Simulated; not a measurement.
# BiBa3Os, r2SCAN +U with spin-orbit coupling: a self-consistent calculation at fixed positions

Program: an electronic-structure code (development build), plane waves with its own PAW datasets. The cell is a known structure type with other elements put in, at an estimated volume. It was generated, and needn't be a real material.

## Input

Lengths are in Å, energies in eV and positions fractional. Keys for the starting density, mixing and convergence are left out.

```yaml
crystal:
  lattice:
    - [5.514147, 0.0, 0.0]
    - [0.0, 5.514147, 0.0]
    - [0.0, 0.0, 5.514147]
  atoms:
    - { symbol: Bi, position: [0.0, 0.0, 0.0] }
    - { symbol: Ba, position: [0.0, 0.5, 0.5] }
    - { symbol: Ba, position: [0.5, 0.0, 0.5] }
    - { symbol: Ba, position: [0.5, 0.5, 0.0] }
    - { symbol: Os, position: [0.5, 0.5, 0.5], spin: 2, spin_axis: [0.0, 0.0, 1.0] }
kpoints:
  mp_grid: { grid: [3, 3, 3], shift: [0.0, 0.0, 0.0] }
magnetization:
  noncollinear: true
  spin_orbit: true
scf:
  occupations: { method: fermi_dirac, width: 0.0242 }
hamiltonian:
  pseudopotentials: { kind: paw_fr }
  xc: r2scan
  hubbard:
    projectors: all-electron-ortho-atomic
    sites: [{ species: Os, l: d, u: 4.74, j: 0.52 }]
basis:
  ecutwfc: 500
```

## Result

- Free energy: -41601.1076 eV per cell, -8320.2215 eV per atom (its zero depends on the PAW datasets)
- Energy extrapolated to zero smearing: -41601.1074 eV per cell
- Valence electrons: 61
- k-points at the start of the run: 27 (the crystal's symmetry wasn't imposed)
- Spin: spinor wavefunctions
- Total spin moment of the cell: about (0.0, 0.0, 0.9) μB

Electrons near each atom are the smooth valence density's integral over a sphere (radii in Å: Bi 1.40, Ba 1.40, Os 1.40). The spheres may overlap, only waves up to 11 Å⁻¹ are summed, and the values aren't ionic charges. The spin moments are the program's own, under a smooth weight round each atom that overlaps its neighbours', so an atom can show some of a neighbour's spin and they needn't add up to the total.

| Atom | Electrons | Spin moment (x, y, z), μB |
|---|---|---|
| Bi 1 | 12.98 | 0.00, 0.00, 0.00 |
| Ba 2 | 7.55 | 0.00, 0.00, 0.02 |
| Ba 3 | 7.55 | 0.00, 0.00, 0.02 |
| Ba 4 | 7.53 | 0.00, 0.00, 0.06 |
| Os 5 | 15.37 | 0.00, 0.00, 0.62 |

Eigenvalues of the Hubbard occupation matrices (spin and orbital together):

- Os 5 5d: 0.09 0.85 0.88 0.89 0.90 0.91 0.91 0.92 0.92 0.94

Long-wave Fourier components of the smooth valence density, as its integral over the cell times exp(-iG·r), in electrons:

| h k l | d, Å | Re | Im |
|---|---|---|---|
| 0 0 1 | 5.514 | -8.31 | 0.00 |
| 0 1 0 | 5.514 | -8.22 | 0.00 |
| 1 0 0 | 5.514 | -8.22 | 0.00 |
| 0 1 1 | 3.899 | 16.8 | 0.00 |
| 0 1 -1 | 3.899 | 16.8 | 0.00 |
| 1 0 1 | 3.899 | 16.8 | 0.00 |
| 1 0 -1 | 3.899 | 16.8 | 0.00 |
| 1 1 0 | 3.899 | 16.7 | 0.00 |
| 1 -1 0 | 3.899 | 16.7 | 0.00 |
| 1 1 1 | 3.184 | 9.98 | 0.00 |
| 1 1 -1 | 3.184 | 9.98 | 0.00 |
| 1 -1 1 | 3.184 | 9.98 | 0.00 |
| 1 -1 -1 | 3.184 | 9.98 | 0.00 |
| 0 0 2 | 2.757 | 24.3 | 0.00 |

This state isn't known to be the ground state.
